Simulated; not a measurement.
# AmSb, PBE: a self-consistent calculation at fixed positions

Program: an electronic-structure code (development build), plane waves with its own PAW datasets. The cell matches entry 1008975 of the Crystallography Open Database, at 1.040 times its volume per atom.

## Input

Lengths are in Å, energies in eV and positions fractional. Keys for the starting density, mixing and convergence are left out.

```yaml
crystal:
  lattice:
    - [0.0, 3.160805, 3.160805]
    - [3.160805, 0.0, 3.160805]
    - [3.160805, 3.160805, 0.0]
  atoms:
    - { symbol: Am, position: [0.0, 0.0, 0.0] }
    - { symbol: Sb, position: [0.5, 0.5, 0.5] }
kpoints:
  mp_grid: { grid: [5, 5, 5], shift: [0.0, 0.0, 0.0] }
magnetization:
  spin_polarized: false
scf:
  occupations: { method: fermi_dirac }
  lower_state_search: "off"
hamiltonian:
  pseudopotentials: { kind: paw }
  xc: pbe
basis:
  ecutwfc: 420
```

## Result

- Free energy: -22097.1323 eV per cell, -11048.5661 eV per atom (its zero depends on the PAW datasets)
- Energy extrapolated to zero smearing: -22096.7609 eV per cell
- Valence electrons: 32
- k-points at the start of the run: 10
- Spin: not polarised

Electrons near each atom are the smooth valence density's integral over a sphere (radii in Å: Am 1.40, Sb 1.40). The spheres may overlap, only waves up to 11 Å⁻¹ are summed, and the values aren't ionic charges.

| Atom | Electrons |
|---|---|
| Am 1 | 14.29 |
| Sb 2 | 13.25 |

Long-wave Fourier components of the smooth valence density, as the integral over the cell of the density times exp(-iG·r), in electrons:

| h k l | d, Å | Re | Im |
|---|---|---|---|
| 0 1 0 | 3.650 | 0.04 | 0.00 |
| 1 0 0 | 3.650 | 0.04 | 0.00 |
| 0 0 1 | 3.650 | 0.04 | 0.00 |
| 1 1 1 | 3.650 | 0.04 | 0.00 |
| 1 1 0 | 3.161 | 18.3 | 0.00 |
| 0 1 1 | 3.161 | 18.3 | 0.00 |
| 1 0 1 | 3.161 | 18.3 | 0.00 |
| 1 -1 0 | 2.235 | 12.4 | 0.00 |
| 0 1 -1 | 2.235 | 12.4 | 0.00 |
| 1 0 -1 | 2.235 | 12.4 | 0.00 |
| 1 2 1 | 2.235 | 12.4 | 0.00 |
| 2 1 1 | 2.235 | 12.4 | 0.00 |
| 1 1 2 | 2.235 | 12.4 | 0.00 |
| 0 2 1 | 1.906 | -1.24 | 0.00 |

This state isn't known to be the ground state.
